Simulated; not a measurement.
# O6La2Mo, a composed functional +U: a self-consistent calculation at fixed positions

Program: an electronic-structure code (development build), plane waves with its own PAW datasets. The cell matches entry 1539106 of the Crystallography Open Database, at 0.987 times its volume per atom.

## Input

Lengths are in Å, energies in eV and positions fractional. Keys for the starting density, mixing and convergence are left out.

```yaml
crystal:
  lattice:
    - [-2.03581553, 2.03581553, 7.96103946]
    - [2.03581553, -2.03581553, 7.96103946]
    - [2.03581553, 2.03581553, -7.96103946]
  atoms:
    - { symbol: O, position: [0.31, 0.31, 0.5] }
    - { symbol: O, position: [0.69, 0.19, 0.0] }
    - { symbol: O, position: [0.81, 0.81, 0.5] }
    - { symbol: O, position: [0.19, 0.69, 0.0] }
    - { symbol: O, position: [0.75, 0.25, 0.5] }
    - { symbol: O, position: [0.25, 0.75, 0.5] }
    - { symbol: La, position: [0.174, 0.174, 0.0] }
    - { symbol: La, position: [0.826, 0.826, 0.0] }
    - { symbol: Mo, position: [0.5, 0.5, 0.0] }
kpoints:
  mp_grid: { grid: [5, 5, 6], shift: [0.0, 0.0, 0.0] }
magnetization:
  spin_polarized: false
scf:
  occupations: { method: fermi_dirac }
  lower_state_search: "off"
hamiltonian:
  pseudopotentials: { kind: paw }
  xc: { exchange: pbe, correlation: lda }
  hubbard:
    projectors: all-electron-ortho-atomic
    sites: [{ species: Mo, l: d, u_eff: 3.69 }]
basis:
  ecutwfc: 420
```

## Result

- Free energy: -21090.6663 eV per cell, -2343.4074 eV per atom (its zero depends on the PAW datasets)
- Energy extrapolated to zero smearing: -21090.6663 eV per cell
- Valence electrons: 72
- k-points at the start of the run: 48
- Spin: not polarised

Electrons near each atom are the smooth valence density's integral over a sphere (radii in Å: O 0.95, La 1.40, Mo 1.40). The spheres may overlap, only waves up to 11 Å⁻¹ are summed, and the values aren't ionic charges.

| Atom | Electrons |
|---|---|
| O 1 | 5.87 |
| O 2 | 5.87 |
| O 3 | 5.87 |
| O 4 | 5.87 |
| O 5 | 5.77 |
| O 6 | 5.77 |
| La 7 | 8.40 |
| La 8 | 8.40 |
| Mo 9 | 14.91 |

Eigenvalues of the Hubbard occupation matrices (for one spin):

- Mo 9 4d: 0.39 0.40 0.41 0.41 0.41

Long-wave Fourier components of the smooth valence density, as its integral over the cell times exp(-iG·r), in electrons:

| h k l | d, Å | Re | Im |
|---|---|---|---|
| 1 1 -1 | 7.961 | 7.01 | 0.00 |
| 2 2 -2 | 3.981 | 17.5 | 0.00 |
| 0 1 0 | 3.945 | -3.90 | 0.00 |
| 0 1 -1 | 3.945 | -3.90 | 0.00 |
| 1 0 0 | 3.945 | -3.90 | 0.00 |
| 1 0 -1 | 3.945 | -3.90 | 0.00 |
| 2 1 -2 | 3.231 | -17.2 | 0.00 |
| 1 2 -2 | 3.231 | -17.2 | 0.00 |
| 1 2 -1 | 3.231 | -17.2 | 0.00 |
| 2 1 -1 | 3.231 | -17.2 | 0.00 |
| 0 0 1 | 2.879 | 5.85 | 0.00 |
| 1 -1 0 | 2.879 | 5.85 | 0.00 |
| 2 0 -1 | 2.708 | 11.4 | -11.7 |
| 0 2 -1 | 2.708 | 11.4 | -11.7 |

This state isn't known to be the ground state.
